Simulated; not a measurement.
# CdN2Br2, PBE: a self-consistent calculation at fixed positions

Program: an electronic-structure code (development build), plane waves with its own PAW datasets. The cell is disordered. It was generated, and needn't be a real material.

## Input

Lengths are in Å, energies in eV and positions fractional. Keys for the starting density, mixing and convergence are left out.

```yaml
crystal:
  lattice:
    - [4.391261, 0.474519, -0.119788]
    - [0.245133, 5.491531, -0.365911]
    - [0.669437, 1.11774, 6.914693]
  atoms:
    - { symbol: Cd, position: [0.906963, 0.500822, 0.629333] }
    - { symbol: "N", position: [0.949291, 0.200916, 0.071036] }
    - { symbol: "N", position: [0.490559, 0.124873, 0.873325] }
    - { symbol: Br, position: [0.446688, 0.060341, 0.368605] }
    - { symbol: Br, position: [0.273728, 0.653517, 0.064691] }
kpoints:
  mp_grid: { grid: [4, 4, 3], shift: [0.5, 0.5, 0.0] }
magnetization:
  spin_polarized: false
scf:
  occupations: { method: fermi_dirac }
  lower_state_search: "off"
hamiltonian:
  pseudopotentials: { kind: paw }
  xc: pbe
basis:
  ecutwfc: 420
```

## Result

- Free energy: -14576.0638 eV per cell, -2915.2128 eV per atom (its zero depends on the PAW datasets)
- Energy extrapolated to zero smearing: -14575.9478 eV per cell
- Valence electrons: 44
- k-points at the start of the run: 24
- Spin: not polarised

Electrons near each atom are the smooth valence density's integral over a sphere (radii in Å: Cd 1.40, N 1.02, Br 1.40). The spheres may overlap, only waves up to 11 Å⁻¹ are summed, and the values aren't ionic charges.

| Atom | Electrons |
|---|---|
| Cd 1 | 18.33 |
| N 2 | 3.98 |
| N 3 | 4.02 |
| Br 4 | 5.79 |
| Br 5 | 5.73 |

Long-wave Fourier components of the smooth valence density, as its integral over the cell times exp(-iG·r), in electrons:

| h k l | d, Å | Re | Im |
|---|---|---|---|
| 0 0 1 | 6.985 | -3.64 | 7.76 |
| 0 1 0 | 5.424 | -10.8 | -4.78 |
| 0 1 1 | 4.474 | 9.48 | -13.2 |
| 1 0 0 | 4.355 | 8.18 | 3.93 |
| 0 1 -1 | 4.117 | 8.20 | 11.0 |
| 1 0 1 | 3.820 | -14.0 | 0.44 |
| 1 1 0 | 3.667 | -13.5 | -6.87 |
| 1 0 -1 | 3.583 | 1.58 | -14.9 |
| 0 0 2 | 3.493 | 3.49 | -12.7 |
| 1 1 1 | 3.417 | 17.1 | -4.38 |
| 1 -1 0 | 3.177 | -18.3 | -6.84 |
| 1 1 -1 | 3.100 | 8.96 | 15.2 |
| 0 1 2 | 3.058 | 2.75 | 18.8 |
| 1 -1 1 | 2.894 | 13.4 | 1.72 |

This state isn't known to be the ground state.
